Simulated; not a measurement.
# Pt2Yb2Sb2, PBE: a self-consistent calculation at fixed positions

Program: an electronic-structure code (development build), plane waves with its own PAW datasets. The cell is a known structure type with other elements put in, then strained and with its atoms displaced. It was generated, and needn't be a real material.

## Input

Lengths are in Å, energies in eV and positions fractional. Keys for the starting density, mixing and convergence are left out.

```yaml
crystal:
  lattice:
    - [4.533183, -0.023611, 0.002225]
    - [-2.287039, 3.941107, 0.015495]
    - [0.003708, 0.03196, 7.497525]
  atoms:
    - { symbol: Pt, position: [0.328969, 0.654868, 0.03264] }
    - { symbol: Pt, position: [0.665925, 0.314285, 0.542195] }
    - { symbol: Yb, position: [0.006641, 0.002545, 0.237906] }
    - { symbol: Yb, position: [0.993951, 0.993614, 0.745904] }
    - { symbol: Sb, position: [0.344728, 0.679222, 0.470835] }
    - { symbol: Sb, position: [0.66805, 0.333356, 0.967711] }
kpoints:
  mp_grid: { grid: [5, 5, 3], shift: [0.5, 0.0, 0.5] }
magnetization:
  spin_polarized: false
scf:
  occupations: { method: fermi_dirac }
  lower_state_search: "off"
hamiltonian:
  pseudopotentials: { kind: paw }
  xc: pbe
basis:
  ecutwfc: 420
```

## Result

- Free energy: -65610.7577 eV per cell, -10935.1263 eV per atom (its zero depends on the PAW datasets)
- Energy extrapolated to zero smearing: -65610.6091 eV per cell
- Valence electrons: 114
- k-points at the start of the run: 38
- Spin: not polarised

Electrons near each atom are the smooth valence density's integral over a sphere (radii in Å: Pt 1.40, Yb 1.40, Sb 1.40). The spheres may overlap, only waves up to 11 Å⁻¹ are summed, and the values aren't ionic charges.

| Atom | Electrons |
|---|---|
| Pt 1 | 17.09 |
| Pt 2 | 17.08 |
| Yb 3 | 22.05 |
| Yb 4 | 22.06 |
| Sb 5 | 13.29 |
| Sb 6 | 13.31 |

Long-wave Fourier components of the smooth valence density, as its integral over the cell times exp(-iG·r), in electrons:

| h k l | d, Å | Re | Im |
|---|---|---|---|
| 0 0 1 | 7.497 | 1.29 | 1.29 |
| 1 -1 0 | 3.944 | 12.6 | 0.64 |
| 0 1 0 | 3.929 | 14.8 | -0.40 |
| 1 0 0 | 3.909 | 13.1 | 0.17 |
| 0 0 2 | 3.749 | 5.69 | -7.58 |
| 1 -1 -1 | 3.496 | -5.26 | 4.25 |
| 0 1 1 | 3.492 | 5.55 | 3.61 |
| 1 -1 1 | 3.486 | 10.2 | 2.60 |
| 1 0 1 | 3.473 | -7.82 | -4.75 |
| 0 1 -1 | 3.468 | -9.30 | 3.65 |
| 1 0 -1 | 3.459 | 11.5 | -4.03 |
| 0 1 2 | 2.724 | -47.3 | -2.24 |
| 1 -1 -2 | 2.722 | -47.2 | 3.25 |
| 1 -1 2 | 2.713 | -47.7 | 0.22 |

This state isn't known to be the ground state.
